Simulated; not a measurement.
# F12Fe2Sn2, PBE: a self-consistent calculation at fixed positions

Program: an electronic-structure code (development build), plane waves with its own PAW datasets. The cell is strained, with displaced atoms. It was generated, and needn't be a real material.

## Input

Lengths are in Å, energies in eV and positions fractional. Keys for the starting density, mixing and convergence are left out.

```yaml
crystal:
  lattice:
    - [2.483605, 4.377601, -0.003891]
    - [-2.75542, 1.612136, 4.998456]
    - [5.281893, -3.10408, 4.830755]
  atoms:
    - { symbol: F, position: [0.21672, 0.024577, 0.191191] }
    - { symbol: F, position: [0.714207, 0.499924, 0.709116] }
    - { symbol: F, position: [0.111415, 0.337425, 0.883712] }
    - { symbol: F, position: [0.628567, 0.895903, 0.399285] }
    - { symbol: F, position: [0.204744, 0.587663, 0.580472] }
    - { symbol: F, position: [0.732988, 0.138493, 0.121552] }
    - { symbol: F, position: [0.294368, 0.476823, 0.274549] }
    - { symbol: F, position: [0.793471, 0.953246, 0.810099] }
    - { symbol: F, position: [0.365357, 0.190858, 0.608081] }
    - { symbol: F, position: [0.889971, 0.684524, 0.065366] }
    - { symbol: F, position: [0.285686, 0.874476, 0.860707] }
    - { symbol: F, position: [0.80673, 0.353798, 0.401208] }
    - { symbol: Fe, position: [0.983192, 0.992769, 0.497173], spin: 4.0 }
    - { symbol: Fe, position: [0.516318, 0.509484, 0.984326], spin: 4.0 }
    - { symbol: Sn, position: [0.012025, 0.02076, 0.020931] }
    - { symbol: Sn, position: [0.499804, 0.508322, 0.514331] }
kpoints:
  mp_grid: { grid: [4, 3, 3], shift: [0.0, 0.0, 0.0] }
magnetization:
  spin_polarized: true
scf:
  occupations: { method: fermi_dirac, width: 0.065 }
hamiltonian:
  pseudopotentials: { kind: paw }
  xc: pbe
basis:
  ecutwfc: 420
```

## Result

- Free energy: -30703.6280 eV per cell, -1918.9768 eV per atom (its zero depends on the PAW datasets)
- Energy extrapolated to zero smearing: -30703.6142 eV per cell
- Valence electrons: 144
- k-points at the start of the run: 19
- Spin: collinear
- Total spin moment of the cell: about 8.0 μB

Electrons near each atom are the smooth valence density's integral over a sphere (radii in Å: F 0.96, Fe 1.40, Sn 1.40). The spheres may overlap, only waves up to 11 Å⁻¹ are summed, and the values aren't ionic charges. The spin moments are the program's own, from other spheres that don't overlap.

| Atom | Electrons | Spin moment, μB |
|---|---|---|
| F 1 | 6.90 | 0.01 |
| F 2 | 6.75 | 0.02 |
| F 3 | 6.65 | 0.03 |
| F 4 | 6.63 | 0.08 |
| F 5 | 6.91 | 0.01 |
| F 6 | 6.81 | 0.01 |
| F 7 | 6.64 | 0.02 |
| F 8 | 6.68 | 0.03 |
| F 9 | 6.68 | 0.02 |
| F 10 | 6.68 | 0.04 |
| F 11 | 6.66 | 0.03 |
| F 12 | 6.67 | 0.03 |
| Fe 13 | 14.55 | 3.39 |
| Fe 14 | 14.40 | 3.56 |
| Sn 15 | 13.68 | 0.00 |
| Sn 16 | 13.46 | 0.00 |

Long-wave Fourier components of the smooth valence density, as its integral over the cell times exp(-iG·r), in electrons:

| h k l | d, Å | Re | Im |
|---|---|---|---|
| 0 0 1 | 7.763 | 0.47 | 2.52 |
| 0 1 0 | 5.902 | 0.53 | -3.43 |
| 1 0 0 | 5.032 | 2.99 | 1.76 |
| 0 1 1 | 4.940 | 1.34 | -4.07 |
| 0 1 -1 | 4.488 | 7.51 | 8.55 |
| 1 0 -1 | 4.248 | 4.14 | 3.07 |
| 1 0 1 | 4.198 | 7.79 | -2.45 |
| 0 0 2 | 3.881 | 35.4 | -0.27 |
| 1 1 0 | 3.844 | 35.0 | 1.54 |
| 1 -1 0 | 3.815 | 37.0 | 3.64 |
| 1 -1 -1 | 3.529 | -0.20 | -7.10 |
| 1 1 1 | 3.522 | 3.44 | -9.34 |
| 0 1 2 | 3.402 | -5.44 | 3.65 |
| 1 1 -1 | 3.372 | -2.57 | -4.33 |

This state isn't known to be the ground state.
